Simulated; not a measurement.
# Fe2Zr4, r2SCAN: a self-consistent calculation at fixed positions

Program: an electronic-structure code (development build), plane waves with its own PAW datasets. The cell is a slab in vacuum. It was generated, and needn't be a real material.

## Input

Lengths are in Å, energies in eV and positions fractional. Keys for the starting density, mixing and convergence are left out.

```yaml
crystal:
  lattice:
    - [5.537683, 0.0, 0.0]
    - [-2.403243, -4.660888, 0.0]
    - [0.0, 0.0, 19.97270901]
  atoms:
    - { symbol: Fe, position: [0.103107, 0.11529, 0.46220505], spin: 4.0 }
    - { symbol: Fe, position: [0.569607, 0.555794, 0.45647719], spin: 4.0 }
    - { symbol: Zr, position: [0.080933, 0.583571, 0.42558073] }
    - { symbol: Zr, position: [0.95256, 0.805064, 0.57441927] }
    - { symbol: Zr, position: [0.588753, 0.068397, 0.50033121] }
    - { symbol: Zr, position: [0.255371, 0.407012, 0.55909065] }
kpoints:
  mp_grid: { grid: [4, 4, 1], shift: [0.5, 0.0, 0.0] }
magnetization:
  spin_polarized: true
scf:
  occupations: { method: fermi_dirac }
hamiltonian:
  pseudopotentials: { kind: paw }
  xc: r2scan
efield:
  axis: 3
  dipole_correction: true
basis:
  ecutwfc: 500
```

## Result

- Free energy: -25745.7406 eV per cell, -4290.9568 eV per atom (its zero depends on the PAW datasets)
- Energy extrapolated to zero smearing: -25745.6323 eV per cell
- Valence electrons: 80
- k-points at the start of the run: 8
- Spin: collinear
- Total spin moment of the cell: about 2.7 μB

Electrons near each atom are the smooth valence density's integral over a sphere (radii in Å: Fe 1.40, Zr 1.40). The spheres may overlap, only waves up to 11 Å⁻¹ are summed, and the values aren't ionic charges. The spin moments are the program's own, from other spheres that don't overlap.

| Atom | Electrons | Spin moment, μB |
|---|---|---|
| Fe 1 | 15.86 | 2.02 |
| Fe 2 | 15.56 | 2.61 |
| Zr 3 | 9.99 | -0.49 |
| Zr 4 | 9.97 | 0.10 |
| Zr 5 | 9.92 | -0.51 |
| Zr 6 | 10.21 | -0.15 |

Long-wave Fourier components of the smooth valence density, as its integral over the cell times exp(-iG·r), in electrons:

| h k l | d, Å | Re | Im |
|---|---|---|---|
| 0 0 1 | 19.973 | -74.5 | -3.72 |
| 0 0 2 | 9.986 | 59.6 | 7.56 |
| 0 0 3 | 6.658 | -39.7 | -11.4 |
| 0 0 4 | 4.993 | 19.5 | 14.8 |
| 1 0 0 | 4.922 | 6.68 | -8.38 |
| 1 0 1 | 4.779 | -5.41 | 8.54 |
| 1 0 -1 | 4.779 | -4.92 | 6.51 |
| 0 1 0 | 4.661 | -6.21 | -0.65 |
| 1 -1 0 | 4.595 | 20.3 | 1.06 |
| 0 1 1 | 4.539 | 4.31 | 4.52 |
| 0 1 -1 | 4.539 | 5.90 | -1.60 |
| 1 -1 1 | 4.478 | -19.0 | -0.62 |
| 1 -1 -1 | 4.478 | -19.8 | -1.95 |
| 1 0 2 | 4.415 | 1.46 | -7.01 |

This state isn't known to be the ground state.
